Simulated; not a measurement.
# Ti2Ag, PBE: a self-consistent calculation at fixed positions

Program: an electronic-structure code (development build), plane waves with its own PAW datasets. The cell is a known structure type with other elements put in, then strained and with its atoms displaced. It was generated, and needn't be a real material.

## Input

Lengths are in Å, energies in eV and positions fractional. Keys for the starting density, mixing and convergence are left out.

```yaml
crystal:
  lattice:
    - [-0.031908, 2.751359, 0.014567]
    - [2.692638, -0.031908, 0.031506]
    - [1.256577, 1.325608, -6.463568]
  atoms:
    - { symbol: Ti, position: [0.430881, 0.280319, 0.317353] }
    - { symbol: Ti, position: [0.654548, 0.674188, 0.627763] }
    - { symbol: Ag, position: [0.926827, 0.949358, 0.032402] }
kpoints:
  mp_grid: { grid: [7, 7, 3], shift: [0.5, 0.5, 0.0] }
magnetization:
  spin_polarized: false
scf:
  occupations: { method: fermi_dirac }
  lower_state_search: "off"
hamiltonian:
  pseudopotentials: { kind: paw }
  xc: pbe
basis:
  ecutwfc: 420
```

## Result

- Free energy: -12589.0140 eV per cell, -4196.3380 eV per atom (its zero depends on the PAW datasets)
- Energy extrapolated to zero smearing: -12588.9623 eV per cell
- Valence electrons: 43
- k-points at the start of the run: 74
- Spin: not polarised

Electrons near each atom are the smooth valence density's integral over a sphere (radii in Å: Ti 1.40, Ag 1.40). The spheres may overlap, only waves up to 11 Å⁻¹ are summed, and the values aren't ionic charges.

| Atom | Electrons |
|---|---|
| Ti 1 | 11.34 |
| Ti 2 | 11.03 |
| Ag 3 | 18.40 |

Long-wave Fourier components of the smooth valence density, as its integral over the cell times exp(-iG·r), in electrons:

| h k l | d, Å | Re | Im |
|---|---|---|---|
| 0 0 1 | 6.485 | 5.10 | -5.56 |
| 0 0 2 | 3.243 | 6.94 | -7.18 |
| 1 0 0 | 2.697 | 0.56 | 7.84 |
| 1 0 1 | 2.685 | 9.78 | 3.09 |
| 0 1 0 | 2.648 | 6.62 | 2.93 |
| 0 1 1 | 2.623 | 3.86 | -1.10 |
| 1 0 -1 | 2.332 | 17.9 | 1.42 |
| 1 0 2 | 2.309 | 19.9 | 1.27 |
| 0 1 -1 | 2.309 | 19.5 | 4.62 |
| 0 1 2 | 2.261 | 19.4 | 4.33 |
| 0 0 3 | 2.162 | 16.5 | -0.13 |
| 1 -1 0 | 1.947 | 15.3 | -2.08 |
| 1 1 1 | 1.901 | 15.3 | 4.62 |
| 1 0 -2 | 1.898 | 2.62 | 7.48 |

This state isn't known to be the ground state.
